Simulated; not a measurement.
# HgGeCu2S4, a composed functional: a self-consistent calculation at fixed positions

Program: an electronic-structure code (development build), plane waves with its own PAW datasets. The cell is a known structure type with other elements put in, at an estimated volume. It was generated, and needn't be a real material.

## Input

Lengths are in Å, energies in eV and positions fractional. Keys for the starting density, mixing and convergence are left out.

```yaml
crystal:
  lattice:
    - [0.0, 5.46783945, 0.0]
    - [5.46783945, 0.0, 0.0]
    - [2.73391923, 2.73391923, -5.32104469]
  atoms:
    - { symbol: Hg, position: [0.0, 0.0, 0.0] }
    - { symbol: Ge, position: [0.5, 0.5, 0.0] }
    - { symbol: Cu, position: [0.25, 0.75, 0.5] }
    - { symbol: Cu, position: [0.75, 0.25, 0.5] }
    - { symbol: S, position: [0.60342, 0.60342, 0.27356] }
    - { symbol: S, position: [0.39658, 0.87698, 0.72644] }
    - { symbol: S, position: [0.12302, 0.12302, 0.27356] }
    - { symbol: S, position: [0.87698, 0.39658, 0.72644] }
kpoints:
  mp_grid: { grid: [4, 4, 4], shift: [0.0, 0.0, 0.0] }
magnetization:
  spin_polarized: false
scf:
  occupations: { method: fermi_dirac }
  lower_state_search: "off"
hamiltonian:
  pseudopotentials: { kind: paw }
  xc: { exchange: { pbe: 0.4, b88: 0.6 }, correlation: pbe }
basis:
  ecutwfc: 420
```

## Result

- Free energy: -35019.0496 eV per cell, -4377.3812 eV per atom (its zero depends on the PAW datasets)
- Energy extrapolated to zero smearing: -35019.0380 eV per cell
- Valence electrons: 96
- k-points at the start of the run: 13
- Spin: not polarised

Electrons near each atom are the smooth valence density's integral over a sphere (radii in Å: Hg 1.40, Ge 1.40, Cu 1.40, S 1.32). The spheres may overlap, only waves up to 11 Å⁻¹ are summed, and the values aren't ionic charges.

| Atom | Electrons |
|---|---|
| Hg 1 | 18.76 |
| Ge 2 | 13.02 |
| Cu 3 | 18.88 |
| Cu 4 | 18.88 |
| S 5 | 5.44 |
| S 6 | 5.44 |
| S 7 | 5.44 |
| S 8 | 5.44 |

Long-wave Fourier components of the smooth valence density, as its integral over the cell times exp(-iG·r), in electrons:

| h k l | d, Å | Re | Im |
|---|---|---|---|
| 0 0 1 | 5.321 | -8.30 | 0.00 |
| 0 1 0 | 4.864 | 3.98 | 0.00 |
| 1 0 0 | 4.864 | 3.98 | 0.00 |
| 1 0 1 | 4.864 | 3.98 | 0.00 |
| 0 1 1 | 4.864 | 3.98 | 0.00 |
| 1 1 1 | 3.866 | -6.45 | 0.00 |
| 1 -1 0 | 3.866 | -6.45 | 0.00 |
| 1 1 0 | 3.128 | 52.3 | -11.0 |
| 1 1 2 | 3.128 | 52.3 | 11.0 |
| 1 -1 1 | 3.128 | 52.3 | -11.0 |
| 1 -1 -1 | 3.128 | 52.3 | 11.0 |
| 0 1 -1 | 2.976 | 3.48 | 0.00 |
| 1 0 2 | 2.976 | 3.48 | 0.00 |
| 1 0 -1 | 2.976 | 3.48 | 0.00 |

This state isn't known to be the ground state.
